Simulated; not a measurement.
# TeNi3O6, PBE +U: a self-consistent calculation at fixed positions

Program: an electronic-structure code (development build), plane waves with its own PAW datasets. The cell matches entry 1538359 of the Crystallography Open Database, at 0.983 times its volume per atom.

## Input

Lengths are in Å, energies in eV and positions fractional. Keys for the starting density, mixing and convergence are left out.

```yaml
crystal:
  lattice:
    - [2.53718908, 1.46484758, 4.55928353]
    - [-2.53718908, 1.46484758, 4.55928353]
    - [0.0, -2.92969516, 4.55928353]
  atoms:
    - { symbol: Te, position: [0.148, 0.148, 0.148] }
    - { symbol: Ni, position: [0.648, 0.648, 0.648] }
    - { symbol: Ni, position: [0.352, 0.352, 0.352] }
    - { symbol: O, position: [0.444, 0.056, 0.75] }
    - { symbol: O, position: [0.75, 0.444, 0.056] }
    - { symbol: O, position: [0.056, 0.75, 0.444] }
    - { symbol: Ni, position: [0.852, 0.852, 0.852] }
    - { symbol: O, position: [0.556, 0.944, 0.25] }
    - { symbol: O, position: [0.25, 0.556, 0.944] }
    - { symbol: O, position: [0.944, 0.25, 0.556] }
kpoints:
  mp_grid: { grid: [4, 4, 4], shift: [0.0, 0.0, 0.0] }
magnetization:
  spin_polarized: true
scf:
  occupations: { method: methfessel_paxton, width: 0.0107 }
hamiltonian:
  pseudopotentials: { kind: paw }
  xc: pbe
  hubbard: { projectors: atomic, sites: [{ species: Ni, l: d, u_eff: 3.56 }] }
total_charge: 1
basis:
  ecutwfc: 420
```

## Result

- Free energy: -27905.3753 eV per cell, -2790.5375 eV per atom (its zero depends on the PAW datasets)
- Energy extrapolated to zero smearing: -27905.3753 eV per cell
- Valence electrons: 105
- k-points at the start of the run: 14
- Spin: collinear
- Total spin moment of the cell: about 1.0 μB

Electrons near each atom are the smooth valence density's integral over a sphere (radii in Å: Te 1.40, Ni 1.38, O 0.95). The spheres may overlap, only waves up to 11 Å⁻¹ are summed, and the values aren't ionic charges. The spin moments are the program's own, from other spheres that don't overlap.

| Atom | Electrons | Spin moment, μB |
|---|---|---|
| Te 1 | 14.53 | 0.00 |
| Ni 2 | 17.71 | -1.63 |
| Ni 3 | 17.82 | 1.39 |
| O 4 | 5.69 | -0.01 |
| O 5 | 5.69 | -0.01 |
| O 6 | 5.69 | -0.01 |
| Ni 7 | 17.82 | 1.35 |
| O 8 | 5.64 | -0.04 |
| O 9 | 5.64 | -0.04 |
| O 10 | 5.64 | -0.04 |

Long-wave Fourier components of the smooth valence density, as its integral over the cell times exp(-iG·r), in electrons:

| h k l | d, Å | Re | Im |
|---|---|---|---|
| 1 1 1 | 4.559 | 3.33 | 1.34 |
| 1 0 0 | 4.184 | -2.27 | 3.00 |
| 0 0 1 | 4.184 | -2.27 | 3.00 |
| 0 1 0 | 4.184 | -2.27 | 3.00 |
| 1 0 1 | 3.697 | -18.5 | 3.82 |
| 0 1 1 | 3.697 | -18.5 | 3.82 |
| 1 1 0 | 3.697 | -18.5 | 3.82 |
| 1 1 2 | 2.699 | -36.3 | -2.40 |
| 1 2 1 | 2.699 | -36.3 | -2.40 |
| 2 1 1 | 2.699 | -36.3 | -2.40 |
| 0 1 -1 | 2.537 | 33.5 | -0.09 |
| 1 0 -1 | 2.537 | 33.5 | 0.09 |
| 1 -1 0 | 2.537 | 33.5 | -0.09 |
| 2 1 2 | 2.322 | 0.27 | -4.45 |

This state isn't known to be the ground state.
